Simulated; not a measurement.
# Al4Cu2Mg2, RPBE: a self-consistent calculation at fixed positions

Program: an electronic-structure code (development build), plane waves with its own PAW datasets. The cell is strained, with displaced atoms. It was generated, and needn't be a real material.

## Input

Lengths are in Å, energies in eV and positions fractional. Keys for the starting density, mixing and convergence are left out.

```yaml
crystal:
  lattice:
    - [4.03027, 0.069388, 0.023354]
    - [1.935013, -4.815345, 0.067758]
    - [-0.04147, 0.086243, -7.21555]
  atoms:
    - { symbol: Al, position: [0.323903, 0.289594, 0.962659] }
    - { symbol: Al, position: [0.672673, 0.708907, 0.404356] }
    - { symbol: Al, position: [0.68602, 0.707615, 0.062041] }
    - { symbol: Al, position: [0.403806, 0.245632, 0.531147] }
    - { symbol: Cu, position: [0.774804, 0.417385, 0.736179] }
    - { symbol: Cu, position: [0.209309, 0.519484, 0.228142] }
    - { symbol: Mg, position: [0.07751, 0.840164, 0.783] }
    - { symbol: Mg, position: [0.950632, 0.139338, 0.213868] }
kpoints:
  mp_grid: { grid: [5, 4, 3], shift: [0.5, 0.5, 0.5] }
magnetization:
  spin_polarized: false
scf:
  occupations: { method: cold, width: 0.2366 }
  lower_state_search: "off"
hamiltonian:
  pseudopotentials: { kind: paw }
  xc: rpbe
basis:
  ecutwfc: 420
```

## Result

- Free energy: -19275.7601 eV per cell, -2409.4700 eV per atom (its zero depends on the PAW datasets)
- Energy extrapolated to zero smearing: -19275.7618 eV per cell
- Valence electrons: 70
- k-points at the start of the run: 30
- Spin: not polarised

Electrons near each atom are the smooth valence density's integral over a sphere (radii in Å: Al 1.40, Cu 1.40, Mg 1.40). The spheres may overlap, only waves up to 11 Å⁻¹ are summed, and the values aren't ionic charges.

| Atom | Electrons |
|---|---|
| Al 1 | 2.26 |
| Al 2 | 2.10 |
| Al 3 | 2.25 |
| Al 4 | 1.96 |
| Cu 5 | 18.55 |
| Cu 6 | 18.99 |
| Mg 7 | 8.83 |
| Mg 8 | 9.00 |

Long-wave Fourier components of the smooth valence density, as the integral over the cell of the density times exp(-iG·r), in electrons:

| h k l | d, Å | Re | Im |
|---|---|---|---|
| 0 0 1 | 7.214 | 5.10 | -1.07 |
| 0 1 0 | 4.847 | -22.9 | -5.79 |
| 0 1 -1 | 4.068 | 1.57 | -0.25 |
| 0 1 1 | 3.979 | -0.29 | 2.49 |
| 1 0 0 | 3.765 | 18.5 | -0.55 |
| 1 1 0 | 3.676 | 13.8 | 0.71 |
| 0 0 2 | 3.607 | -41.7 | -6.99 |
| 1 0 -1 | 3.341 | 26.7 | -1.86 |
| 1 0 1 | 3.335 | -19.6 | -5.53 |
| 1 1 -1 | 3.302 | -19.2 | -4.92 |
| 1 1 1 | 3.249 | 22.6 | 10.9 |
| 0 1 -2 | 2.927 | 24.0 | -1.10 |
| 0 1 2 | 2.861 | 12.7 | 9.92 |
| 1 0 -2 | 2.607 | -17.6 | 2.02 |

This state isn't known to be the ground state.
